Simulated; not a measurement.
# Cr4S8Cd2, r2SCAN: a self-consistent calculation at fixed positions

Program: an electronic-structure code (development build), plane waves with its own PAW datasets. The cell is disordered. It was generated, and needn't be a real material.

## Input

Lengths are in Å, energies in eV and positions fractional. Keys for the starting density, mixing and convergence are left out.

```yaml
crystal:
  lattice:
    - [5.593997, -0.238742, 0.581398]
    - [0.691111, 7.559337, -0.98069]
    - [-0.048059, 1.164451, 6.360287]
  atoms:
    - { symbol: Cr, position: [0.886934, 0.898313, 0.426369] }
    - { symbol: Cr, position: [0.086795, 0.535546, 0.46558] }
    - { symbol: Cr, position: [0.742867, 0.667503, 0.947376] }
    - { symbol: Cr, position: [0.953336, 0.014205, 0.979278] }
    - { symbol: S, position: [0.487392, 0.743278, 0.312863] }
    - { symbol: S, position: [0.609812, 0.529732, 0.593391] }
    - { symbol: S, position: [0.96068, 0.356861, 0.835218] }
    - { symbol: S, position: [0.484532, 0.362444, 0.297127] }
    - { symbol: S, position: [0.469257, 0.976943, 0.029286] }
    - { symbol: S, position: [0.312441, 0.065871, 0.383602] }
    - { symbol: S, position: [0.920427, 0.288245, 0.232333] }
    - { symbol: S, position: [0.257517, 0.53969, 0.036021] }
    - { symbol: Cd, position: [0.298158, 0.800855, 0.713405] }
    - { symbol: Cd, position: [0.609852, 0.171908, 0.670695] }
kpoints:
  mp_grid: { grid: [3, 3, 3], shift: [0.0, 0.5, 0.5] }
magnetization:
  spin_polarized: false
scf:
  occupations: { method: fermi_dirac }
  lower_state_search: "off"
hamiltonian:
  pseudopotentials: { kind: paw }
  xc: r2scan
basis:
  ecutwfc: 500
```

## Result

- Free energy: -37298.1670 eV per cell, -2664.1548 eV per atom (its zero depends on the PAW datasets)
- Energy extrapolated to zero smearing: -37297.8051 eV per cell
- Valence electrons: 144
- k-points at the start of the run: 14
- Spin: not polarised

Electrons near each atom are the smooth valence density's integral over a sphere (radii in Å: Cr 1.40, S 1.32, Cd 1.40). The spheres may overlap, only waves up to 11 Å⁻¹ are summed, and the values aren't ionic charges.

| Atom | Electrons |
|---|---|
| Cr 1 | 12.72 |
| Cr 2 | 12.78 |
| Cr 3 | 12.72 |
| Cr 4 | 12.76 |
| S 5 | 5.20 |
| S 6 | 5.22 |
| S 7 | 5.16 |
| S 8 | 5.17 |
| S 9 | 5.22 |
| S 10 | 5.15 |
| S 11 | 5.13 |
| S 12 | 5.10 |
| Cd 13 | 18.69 |
| Cd 14 | 18.63 |

Long-wave Fourier components of the smooth valence density, as its integral over the cell times exp(-iG·r), in electrons:

| h k l | d, Å | Re | Im |
|---|---|---|---|
| 0 1 0 | 7.640 | 10.4 | 14.9 |
| 0 0 1 | 6.434 | -10.2 | 18.3 |
| 1 0 0 | 5.606 | 1.28 | 7.39 |
| 0 1 1 | 5.043 | 0.18 | 9.41 |
| 0 1 -1 | 4.808 | 7.59 | -4.04 |
| 1 1 0 | 4.586 | 11.7 | 10.0 |
| 1 -1 0 | 4.456 | -14.7 | 1.45 |
| 1 0 1 | 4.417 | 4.32 | -4.43 |
| 1 0 -1 | 4.059 | 4.98 | 21.2 |
| 1 1 1 | 3.922 | 1.86 | -7.36 |
| 0 2 0 | 3.820 | 0.93 | -5.24 |
| 1 -1 1 | 3.732 | 28.4 | -19.1 |
| 1 -1 -1 | 3.598 | 11.8 | 30.7 |
| 1 1 -1 | 3.572 | -3.14 | -31.9 |

This state isn't known to be the ground state.
